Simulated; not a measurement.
# H2O4In2, revPBE: a self-consistent calculation at fixed positions

Program: an electronic-structure code (development build), plane waves with its own PAW datasets. The cell is strained, with displaced atoms. It was generated, and needn't be a real material.

## Input

Lengths are in Å, energies in eV and positions fractional. Keys for the starting density, mixing and convergence are left out.

```yaml
crystal:
  lattice:
    - [5.526615, -0.002387, -0.00503]
    - [-0.002069, 4.642607, -0.018018]
    - [-0.003127, -0.012921, 3.390506]
  atoms:
    - { symbol: H, position: [0.522709, 0.247887, 0.003871] }
    - { symbol: H, position: [0.006269, 0.77564, 0.526957] }
    - { symbol: O, position: [0.624189, 0.031218, 0.979977] }
    - { symbol: O, position: [0.140277, 0.998385, 0.47952] }
    - { symbol: O, position: [0.362869, 0.454139, 0.017916] }
    - { symbol: O, position: [0.870185, 0.522483, 0.487412] }
    - { symbol: In, position: [0.008381, 0.270739, 0.980834] }
    - { symbol: In, position: [0.523875, 0.746741, 0.537072] }
kpoints:
  mp_grid: { grid: [3, 4, 5], shift: [0.5, 0.5, 0.5] }
magnetization:
  spin_polarized: false
scf:
  occupations: { method: fermi_dirac }
  lower_state_search: "off"
hamiltonian:
  pseudopotentials: { kind: paw }
  xc: revpbe
basis:
  ecutwfc: 420
```

## Result

- Free energy: -13514.4126 eV per cell, -1689.3016 eV per atom (its zero depends on the PAW datasets)
- Energy extrapolated to zero smearing: -13514.4126 eV per cell
- Valence electrons: 52
- k-points at the start of the run: 30
- Spin: not polarised

Electrons near each atom are the smooth valence density's integral over a sphere (radii in Å: H 0.66, O 0.95, In 1.40). The spheres may overlap, only waves up to 11 Å⁻¹ are summed, and the values aren't ionic charges.

| Atom | Electrons |
|---|---|
| H 1 | 0.82 |
| H 2 | 0.65 |
| O 3 | 5.75 |
| O 4 | 5.66 |
| O 5 | 5.67 |
| O 6 | 5.68 |
| In 7 | 11.47 |
| In 8 | 11.39 |

Long-wave Fourier components of the smooth valence density, as the integral over the cell of the density times exp(-iG·r), in electrons:

| h k l | d, Å | Re | Im |
|---|---|---|---|
| 1 0 0 | 5.527 | -0.12 | 0.50 |
| 0 1 0 | 4.643 | -1.18 | -1.72 |
| 1 -1 0 | 3.556 | 1.06 | 13.2 |
| 1 1 0 | 3.553 | -3.84 | -13.9 |
| 0 0 1 | 3.390 | 0.16 | 2.02 |
| 1 0 -1 | 2.892 | 2.63 | -0.08 |
| 1 0 1 | 2.888 | 0.33 | -2.80 |
| 2 0 0 | 2.763 | 12.9 | -2.91 |
| 0 1 -1 | 2.748 | 0.08 | -17.8 |
| 0 1 1 | 2.728 | -1.52 | -16.5 |
| 1 1 -1 | 2.462 | -1.95 | 12.8 |
| 1 -1 1 | 2.460 | -4.59 | 9.81 |
| 1 -1 -1 | 2.448 | 0.96 | 11.2 |
| 1 1 1 | 2.444 | 1.14 | 11.0 |

This state isn't known to be the ground state.
